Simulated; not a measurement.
# Bi2O4ISm, PBE: a self-consistent calculation at fixed positions

Program: an electronic-structure code (development build), plane waves with its own PAW datasets. The cell is strained, with displaced atoms. It was generated, and needn't be a real material.

## Input

Lengths are in Å, energies in eV and positions fractional. Keys for the starting density, mixing and convergence are left out.

```yaml
crystal:
  lattice:
    - [3.904954, -0.020708, 0.009225]
    - [-0.020708, 3.83778, 0.023462]
    - [0.022479, 0.057168, 9.553136]
  atoms:
    - { symbol: Bi, position: [0.497941, 0.505671, 0.741581] }
    - { symbol: Bi, position: [0.49767, 0.498345, 0.266933] }
    - { symbol: O, position: [0.488035, 0.996416, 0.854032] }
    - { symbol: O, position: [0.003812, 0.516643, 0.863112] }
    - { symbol: O, position: [0.499624, 0.995216, 0.150285] }
    - { symbol: O, position: [0.00251, 0.501196, 0.144094] }
    - { symbol: I, position: [0.98179, 0.005344, 0.497446] }
    - { symbol: Sm, position: [0.013851, 0.00346, 0.004084] }
kpoints:
  mp_grid: { grid: [5, 5, 2], shift: [0.0, 0.5, 0.0] }
magnetization:
  spin_polarized: false
scf:
  occupations: { method: fermi_dirac }
  lower_state_search: "off"
hamiltonian:
  pseudopotentials: { kind: paw }
  xc: pbe
basis:
  ecutwfc: 420
```

## Result

- Free energy: -42820.1033 eV per cell, -5352.5129 eV per atom (its zero depends on the PAW datasets)
- Energy extrapolated to zero smearing: -42819.7550 eV per cell
- Valence electrons: 87
- k-points at the start of the run: 26
- Spin: not polarised

Electrons near each atom are the smooth valence density's integral over a sphere (radii in Å: Bi 1.40, O 0.95, I 1.40, Sm 1.40). The spheres may overlap, only waves up to 11 Å⁻¹ are summed, and the values aren't ionic charges.

| Atom | Electrons |
|---|---|
| Bi 1 | 12.76 |
| Bi 2 | 12.74 |
| O 3 | 5.71 |
| O 4 | 5.69 |
| O 5 | 5.70 |
| O 6 | 5.69 |
| I 7 | 15.14 |
| Sm 8 | 13.83 |

Long-wave Fourier components of the smooth valence density, as its integral over the cell times exp(-iG·r), in electrons:

| h k l | d, Å | Re | Im |
|---|---|---|---|
| 0 0 1 | 9.553 | 11.0 | -0.85 |
| 0 0 2 | 4.776 | -1.51 | 1.17 |
| 1 0 0 | 3.905 | 3.34 | -0.40 |
| 0 1 0 | 3.837 | 3.45 | 0.44 |
| 1 0 1 | 3.621 | 0.84 | -3.11 |
| 1 0 -1 | 3.608 | 0.24 | -2.02 |
| 0 1 1 | 3.576 | -1.02 | 0.29 |
| 0 1 -1 | 3.546 | 0.51 | 1.07 |
| 0 0 3 | 3.184 | -14.6 | -0.63 |
| 1 0 2 | 3.030 | 35.7 | -0.19 |
| 1 0 -2 | 3.016 | 34.9 | 1.67 |
| 0 1 2 | 3.009 | 33.1 | -1.80 |
| 0 1 -2 | 2.974 | 33.5 | 0.06 |
| 1 -1 0 | 2.752 | 14.4 | 0.81 |

This state isn't known to be the ground state.
